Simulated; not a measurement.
# F6MgPd, PBEsol with spin-orbit coupling: a self-consistent calculation at fixed positions

Program: an electronic-structure code (development build), plane waves with its own PAW datasets. The cell matches entry 1537398 of the Crystallography Open Database, at 0.987 times its volume per atom.

## Input

Lengths are in Å, energies in eV and positions fractional. Keys for the starting density, mixing and convergence are left out.

```yaml
crystal:
  lattice:
    - [2.479248, 4.294177, 0.0]
    - [-2.479248, 4.294177, 0.0]
    - [0.0, -2.862784, 4.473927]
  atoms:
    - { symbol: F, position: [0.244, 0.624, 0.775] }
    - { symbol: F, position: [0.907, 0.244, 0.775] }
    - { symbol: F, position: [0.624, 0.907, 0.775] }
    - { symbol: F, position: [0.756, 0.376, 0.225] }
    - { symbol: F, position: [0.093, 0.756, 0.225] }
    - { symbol: F, position: [0.376, 0.093, 0.225] }
    - { symbol: Mg, position: [0.5, 0.5, 0.5] }
    - { symbol: Pd, position: [0.0, 0.0, 0.0], spin: 1, spin_axis: [0.0, -0.53898, 0.84232] }
kpoints:
  mp_grid: { grid: [5, 5, 4], shift: [0.5, 0.5, 0.5] }
magnetization:
  noncollinear: true
  spin_orbit: true
scf:
  occupations: { method: fermi_dirac }
hamiltonian:
  pseudopotentials: { kind: paw_fr }
  xc: pbesol
basis:
  ecutwfc: 420
```

## Result

- Free energy: -13623.2143 eV per cell, -1702.9018 eV per atom (its zero depends on the PAW datasets)
- Energy extrapolated to zero smearing: -13623.2143 eV per cell
- Valence electrons: 70
- k-points at the start of the run: 50
- Spin: spinor wavefunctions, with every site's spin moment under 0.01 μB

Electrons near each atom are the smooth valence density's integral over a sphere (radii in Å: F 0.96, Mg 1.40, Pd 1.40). The spheres may overlap, only waves up to 11 Å⁻¹ are summed, and the values aren't ionic charges.

| Atom | Electrons |
|---|---|
| F 1 | 6.75 |
| F 2 | 6.75 |
| F 3 | 6.75 |
| F 4 | 6.75 |
| F 5 | 6.75 |
| F 6 | 6.75 |
| Mg 7 | 9.38 |
| Pd 8 | 18.98 |

Long-wave Fourier components of the smooth valence density, as its integral over the cell times exp(-iG·r), in electrons:

| h k l | d, Å | Re | Im |
|---|---|---|---|
| 0 0 1 | 4.474 | 12.0 | 0.00 |
| 0 1 0 | 4.090 | 7.71 | 0.00 |
| 1 0 0 | 4.090 | 7.71 | 0.00 |
| 1 1 -1 | 4.090 | 7.71 | 0.00 |
| 0 1 -1 | 3.617 | 23.5 | 0.00 |
| 1 0 -1 | 3.617 | 23.5 | 0.00 |
| 1 1 0 | 3.617 | 23.5 | 0.00 |
| 0 1 1 | 2.644 | 14.5 | 0.00 |
| 1 0 1 | 2.644 | 14.5 | 0.00 |
| 1 1 -2 | 2.644 | 14.5 | 0.00 |
| 1 -1 0 | 2.479 | 2.07 | 0.00 |
| 1 2 -1 | 2.479 | 2.07 | 0.00 |
| 2 1 -1 | 2.479 | 2.07 | 0.00 |
| 0 1 -2 | 2.276 | 1.80 | 0.00 |

This state isn't known to be the ground state.
